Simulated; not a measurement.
# Tb6Sb2O6, PBE: a self-consistent calculation at fixed positions

Program: an electronic-structure code (development build), plane waves with its own PAW datasets. The cell is a known structure type with other elements put in, then strained and with its atoms displaced. It was generated, and needn't be a real material.

## Input

Lengths are in Å, energies in eV and positions fractional. Keys for the starting density, mixing and convergence are left out.

```yaml
crystal:
  lattice:
    - [0.006629, 3.929888, -0.129033]
    - [6.789743, -1.953657, -0.00415]
    - [-0.917158, 2.3107, -10.72779]
  atoms:
    - { symbol: Tb, position: [0.152589, 0.771698, 0.538232] }
    - { symbol: Tb, position: [0.937754, 0.205781, 0.453872] }
    - { symbol: Tb, position: [0.381362, 0.911061, 0.19672] }
    - { symbol: Tb, position: [0.678529, 0.099475, 0.78805] }
    - { symbol: Tb, position: [0.840813, 0.642704, 0.907334] }
    - { symbol: Tb, position: [0.085171, 0.35781, 0.114081] }
    - { symbol: Sb, position: [0.378687, 0.429897, 0.661734] }
    - { symbol: Sb, position: [0.559079, 0.541565, 0.306478] }
    - { symbol: O, position: [0.388181, 0.048988, 0.412743] }
    - { symbol: O, position: [0.680444, 0.959389, 0.60466] }
    - { symbol: O, position: [0.347511, 0.681767, 0.004764] }
    - { symbol: O, position: [0.747905, 0.31704, 0.953508] }
    - { symbol: O, position: [0.899426, 0.036944, 0.178478] }
    - { symbol: O, position: [0.991613, 0.901419, 0.820957] }
kpoints:
  mp_grid: { grid: [5, 3, 2], shift: [0.5, 0.5, 0.0] }
magnetization:
  spin_polarized: false
scf:
  occupations: { method: fermi_dirac }
  lower_state_search: "off"
hamiltonian:
  pseudopotentials: { kind: paw }
  xc: pbe
basis:
  ecutwfc: 420
```

## Result

- Free energy: -76025.4227 eV per cell, -5430.3873 eV per atom (its zero depends on the PAW datasets)
- Energy extrapolated to zero smearing: -76023.1145 eV per cell
- Valence electrons: 180
- k-points at the start of the run: 16
- Spin: not polarised

Electrons near each atom are the smooth valence density's integral over a sphere (radii in Å: Tb 1.40, Sb 1.40, O 0.95). The spheres may overlap, only waves up to 11 Å⁻¹ are summed, and the values aren't ionic charges.

| Atom | Electrons |
|---|---|
| Tb 1 | 16.80 |
| Tb 2 | 16.90 |
| Tb 3 | 17.09 |
| Tb 4 | 16.99 |
| Tb 5 | 17.16 |
| Tb 6 | 16.85 |
| Sb 7 | 13.14 |
| Sb 8 | 13.22 |
| O 9 | 5.65 |
| O 10 | 5.66 |
| O 11 | 5.67 |
| O 12 | 5.60 |
| O 13 | 5.72 |
| O 14 | 5.66 |

Long-wave Fourier components of the smooth valence density, as its integral over the cell times exp(-iG·r), in electrons:

| h k l | d, Å | Re | Im |
|---|---|---|---|
| 0 0 1 | 10.655 | -1.50 | -1.47 |
| 0 1 0 | 6.774 | 5.32 | -0.92 |
| 0 1 -1 | 5.924 | -11.0 | 3.05 |
| 0 1 1 | 5.529 | -16.1 | 5.15 |
| 0 0 2 | 5.327 | 1.32 | -3.03 |
| 0 1 -2 | 4.352 | -10.7 | 5.05 |
| 0 1 2 | 4.040 | -15.4 | 3.97 |
| 1 -1 1 | 3.757 | 7.14 | -0.73 |
| 1 0 1 | 3.746 | -16.7 | 16.6 |
| 1 0 0 | 3.693 | 6.00 | 3.64 |
| 1 -1 0 | 3.651 | -16.6 | 14.9 |
| 0 0 3 | 3.552 | -27.6 | 6.65 |
| 1 -1 2 | 3.445 | 14.5 | 3.60 |
| 1 0 2 | 3.394 | -4.23 | -5.44 |

This state isn't known to be the ground state.
